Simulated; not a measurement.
# HgNd, r2SCAN: a self-consistent calculation at fixed positions

Program: an electronic-structure code (development build), plane waves with its own PAW datasets. The cell is a known structure type with other elements put in, at an estimated volume. It was generated, and needn't be a real material.

## Input

Lengths are in Å, energies in eV and positions fractional. Keys for the starting density, mixing and convergence are left out.

```yaml
crystal:
  lattice:
    - [3.759124, 0.0, 0.0]
    - [0.0, 3.759124, 0.0]
    - [0.0, 0.0, 3.759124]
  atoms:
    - { symbol: Hg, position: [0.5, 0.5, 0.5] }
    - { symbol: Nd, position: [0.0, 0.0, 0.0] }
kpoints:
  mp_grid: { grid: [5, 5, 5], shift: [0.0, 0.0, 0.0] }
magnetization:
  spin_polarized: false
scf:
  occupations: { method: fermi_dirac }
hamiltonian:
  pseudopotentials: { kind: paw }
  xc: r2scan
basis:
  ecutwfc: 500
```

## Result

- Free energy: -21171.2814 eV per cell, -10585.6407 eV per atom (its zero depends on the PAW datasets)
- Energy extrapolated to zero smearing: -21171.0812 eV per cell
- Valence electrons: 34
- k-points at the start of the run: 63 (the crystal's symmetry wasn't imposed)
- Spin: not polarised

Electrons near each atom are the smooth valence density's integral over a sphere (radii in Å: Hg 1.40, Nd 1.40). The spheres may overlap, only waves up to 11 Å⁻¹ are summed, and the values aren't ionic charges.

| Atom | Electrons |
|---|---|
| Hg 1 | 18.73 |
| Nd 2 | 11.52 |

Long-wave Fourier components of the smooth valence density, as its integral over the cell times exp(-iG·r), in electrons:

| h k l | d, Å | Re | Im |
|---|---|---|---|
| 0 0 1 | 3.759 | -6.42 | 0.00 |
| 0 1 0 | 3.759 | -6.42 | 0.00 |
| 1 0 0 | 3.759 | -6.42 | 0.00 |
| 0 1 1 | 2.658 | 16.7 | 0.00 |
| 0 1 -1 | 2.658 | 16.7 | 0.00 |
| 1 0 1 | 2.658 | 16.7 | 0.00 |
| 1 0 -1 | 2.658 | 16.7 | 0.00 |
| 1 1 0 | 2.658 | 16.7 | 0.00 |
| 1 -1 0 | 2.658 | 16.7 | 0.00 |
| 1 1 1 | 2.170 | -4.69 | 0.00 |
| 1 1 -1 | 2.170 | -4.66 | 0.00 |
| 1 -1 1 | 2.170 | -4.66 | 0.00 |
| 1 -1 -1 | 2.170 | -4.69 | 0.00 |
| 0 0 2 | 1.880 | 9.59 | 0.00 |

This state isn't known to be the ground state.
